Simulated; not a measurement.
# Ba2Y2Ag2Te6, r2SCAN: a self-consistent calculation at fixed positions

Program: an electronic-structure code (development build), plane waves with its own PAW datasets. The cell is disordered. It was generated, and needn't be a real material.

## Input

Lengths are in Å, energies in eV and positions fractional. Keys for the starting density, mixing and convergence are left out.

```yaml
crystal:
  lattice:
    - [7.534372, -1.078922, 0.108485]
    - [0.22924, 7.417808, -1.123339]
    - [-0.188251, -2.09125, 7.539322]
  atoms:
    - { symbol: Ba, position: [0.704907, 0.943362, 0.395943] }
    - { symbol: Ba, position: [0.671598, 0.88358, 0.871455] }
    - { symbol: "Y", position: [0.225618, 0.61711, 0.886339] }
    - { symbol: "Y", position: [0.027548, 0.300153, 0.096707] }
    - { symbol: Ag, position: [0.588596, 0.388347, 0.786426] }
    - { symbol: Ag, position: [0.102417, 0.244808, 0.487972] }
    - { symbol: Te, position: [0.404772, 0.587704, 0.491388] }
    - { symbol: Te, position: [0.273115, 0.972533, 0.741685] }
    - { symbol: Te, position: [0.338367, 0.071033, 0.170271] }
    - { symbol: Te, position: [0.811521, 0.486414, 0.509837] }
    - { symbol: Te, position: [0.61072, 0.374673, 0.160106] }
    - { symbol: Te, position: [0.117631, 0.76958, 0.360404] }
kpoints:
  mp_grid: { grid: [3, 3, 3], shift: [0.0, 0.5, 0.0] }
magnetization:
  spin_polarized: false
scf:
  occupations: { method: fermi_dirac, width: 0.0175 }
  lower_state_search: "off"
hamiltonian:
  pseudopotentials: { kind: paw }
  xc: r2scan
basis:
  ecutwfc: 500
```

## Result

- Free energy: -76828.3309 eV per cell, -6402.3609 eV per atom (its zero depends on the PAW datasets)
- Energy extrapolated to zero smearing: -76828.3264 eV per cell
- Valence electrons: 176
- k-points at the start of the run: 14
- Spin: not polarised

Electrons near each atom are the smooth valence density's integral over a sphere (radii in Å: Ba 1.40, Y 1.40, Ag 1.40, Te 1.40). The spheres may overlap, only waves up to 11 Å⁻¹ are summed, and the values aren't ionic charges.

| Atom | Electrons |
|---|---|
| Ba 1 | 7.32 |
| Ba 2 | 7.41 |
| Y 3 | 8.68 |
| Y 4 | 8.72 |
| Ag 5 | 17.94 |
| Ag 6 | 17.96 |
| Te 7 | 14.15 |
| Te 8 | 14.09 |
| Te 9 | 14.15 |
| Te 10 | 14.11 |
| Te 11 | 14.13 |
| Te 12 | 14.10 |

Long-wave Fourier components of the smooth valence density, as its integral over the cell times exp(-iG·r), in electrons:

| h k l | d, Å | Re | Im |
|---|---|---|---|
| 1 0 0 | 7.563 | -12.9 | -19.3 |
| 0 0 1 | 7.140 | -23.7 | -3.76 |
| 0 1 0 | 6.808 | -17.2 | -16.8 |
| 0 1 -1 | 6.404 | 18.4 | -3.35 |
| 1 -1 0 | 5.362 | -2.80 | -26.0 |
| 1 0 -1 | 5.244 | -15.7 | 17.9 |
| 1 0 1 | 5.141 | -21.2 | -9.09 |
| 1 -1 1 | 5.109 | -8.69 | -9.77 |
| 1 1 0 | 4.803 | 18.7 | -26.0 |
| 1 1 -1 | 4.692 | -6.48 | 4.91 |
| 0 1 1 | 4.152 | 6.93 | -13.5 |
| 0 1 -2 | 3.881 | 7.70 | 0.02 |
| 2 0 0 | 3.781 | -12.6 | -28.4 |
| 1 -1 -1 | 3.767 | -7.82 | -14.7 |

This state isn't known to be the ground state.
